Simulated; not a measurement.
# N2, a composed functional: a self-consistent calculation at fixed positions

Program: an electronic-structure code (development build), plane waves with its own PAW datasets. The system is an isolated atom, molecule or cluster in a periodic box.

## Input

Lengths are in Å, energies in eV and positions fractional. Keys for the starting density, mixing and convergence are left out.

```yaml
crystal:
  lattice:
    - [8.356834, 0.0, 0.0]
    - [0.0, 7.523186, 0.0]
    - [0.0, 0.0, 8.487172]
  atoms:
    - { symbol: "N", position: [0.459642227, 0.494949628, 0.558747659], spin: 1.0 }
    - { symbol: "N", position: [0.540357773, 0.505050372, 0.441252341], spin: 1.0 }
kpoints:
  mp_grid: { grid: [1, 1, 1], shift: [0, 0, 0] }
magnetization:
  spin_polarized: true
scf:
  occupations: { method: fermi_dirac }
hamiltonian:
  pseudopotentials: { kind: paw }
  xc:
    exchange: pbe
    correlation: pbe
    exx: { coeff: 0.13, omega: 0.143 }
basis:
  ecutwfc: 420
```

## Result

- Free energy: -767.1274 eV per cell, -383.5637 eV per atom (its zero depends on the PAW datasets)
- Valence electrons: 10
- k-points at the start of the run: 1
- Spin: collinear, with every site's spin moment under 0.01 μB

Electrons near each atom are the smooth valence density's integral over a sphere (radii in Å: N 1.02). The spheres may overlap, only waves up to 11 Å⁻¹ are summed, and the values aren't ionic charges.

| Atom | Electrons |
|---|---|
| N 1 | 5.14 |
| N 2 | 5.14 |

Long-wave Fourier components of the smooth valence density, as its integral over the cell times exp(-iG·r), in electrons:

| h k l | d, Å | Re | Im |
|---|---|---|---|
| 0 0 1 | 8.487 | -8.75 | 0.00 |
| 1 0 0 | 8.357 | -9.09 | 0.00 |
| 0 1 0 | 7.523 | -9.28 | 0.00 |
| 1 0 1 | 5.955 | 8.82 | 0.00 |
| 1 0 -1 | 5.955 | 7.12 | 0.00 |
| 0 1 1 | 5.630 | 8.24 | 0.00 |
| 0 1 -1 | 5.630 | 8.02 | 0.00 |
| 1 1 0 | 5.591 | 8.37 | 0.00 |
| 1 -1 0 | 5.591 | 8.52 | 0.00 |
| 1 1 1 | 4.669 | -8.24 | 0.00 |
| 1 1 -1 | 4.669 | -6.46 | 0.00 |
| 1 -1 1 | 4.669 | -8.18 | 0.00 |
| 1 -1 -1 | 4.669 | -6.78 | 0.00 |
| 0 0 2 | 4.244 | 5.77 | 0.00 |

This state isn't known to be the ground state.
